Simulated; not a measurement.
# LiGeTeO6, PBE: a self-consistent calculation at fixed positions

Program: an electronic-structure code (development build), plane waves with its own PAW datasets. The cell is a crystal's, with a point defect. It was generated, and needn't be a real material.

## Input

Lengths are in Å, energies in eV and positions fractional. Keys for the starting density, mixing and convergence are left out.

```yaml
crystal:
  lattice:
    - [2.561859, 4.349882, -0.003916]
    - [-2.596156, 4.369683, -0.006653]
    - [0.014051, -2.912357, 4.79794]
  atoms:
    - { symbol: Li, position: [0.298197, 0.29636, 0.89755] }
    - { symbol: Ge, position: [0.515445, 0.494282, 0.516549] }
    - { symbol: Te, position: [0.82333, 0.827234, 0.476412] }
    - { symbol: O, position: [0.87341, 0.616205, 0.72757] }
    - { symbol: O, position: [0.231841, 0.874956, 0.719282] }
    - { symbol: O, position: [0.616482, 0.230546, 0.723433] }
    - { symbol: O, position: [0.10603, 0.460509, 0.283585] }
    - { symbol: O, position: [0.718233, 0.103497, 0.27745] }
    - { symbol: O, position: [0.453096, 0.720842, 0.279474] }
kpoints:
  mp_grid: { grid: [4, 4, 4], shift: [0.0, 0.0, 0.0] }
magnetization:
  spin_polarized: false
scf:
  occupations: { method: fermi_dirac }
  lower_state_search: "off"
hamiltonian:
  pseudopotentials: { kind: paw }
  xc: pbe
basis:
  ecutwfc: 420
```

## Result

- Free energy: -14879.6012 eV per cell, -1653.2890 eV per atom (its zero depends on the PAW datasets)
- Energy extrapolated to zero smearing: -14879.4813 eV per cell
- Valence electrons: 69
- k-points at the start of the run: 36
- Spin: not polarised

Electrons near each atom are the smooth valence density's integral over a sphere (radii in Å: Li 1.40, Ge 1.40, Te 1.40, O 0.95). The spheres may overlap, only waves up to 11 Å⁻¹ are summed, and the values aren't ionic charges.

| Atom | Electrons |
|---|---|
| Li 1 | 2.93 |
| Ge 2 | 14.22 |
| Te 3 | 15.23 |
| O 4 | 5.69 |
| O 5 | 5.68 |
| O 6 | 5.70 |
| O 7 | 5.69 |
| O 8 | 5.71 |
| O 9 | 5.70 |

Long-wave Fourier components of the smooth valence density, as its integral over the cell times exp(-iG·r), in electrons:

| h k l | d, Å | Re | Im |
|---|---|---|---|
| 0 0 1 | 4.794 | -27.4 | 0.82 |
| 0 1 0 | 4.253 | -7.65 | 10.3 |
| 1 0 0 | 4.228 | -8.02 | 11.6 |
| 1 1 -1 | 4.175 | -8.19 | -10.8 |
| 0 1 -1 | 3.791 | 3.95 | -10.9 |
| 1 0 -1 | 3.769 | 4.61 | -12.1 |
| 1 1 0 | 3.724 | 4.27 | 11.8 |
| 0 1 1 | 2.795 | 6.09 | -9.05 |
| 1 0 1 | 2.790 | 5.80 | -9.87 |
| 1 1 -2 | 2.777 | 6.06 | 10.0 |
| 1 -1 0 | 2.579 | 6.76 | -0.96 |
| 1 2 -1 | 2.541 | 7.13 | 0.60 |
| 2 1 -1 | 2.524 | 6.83 | -0.38 |
| 0 1 -2 | 2.419 | -3.84 | 2.69 |

This state isn't known to be the ground state.
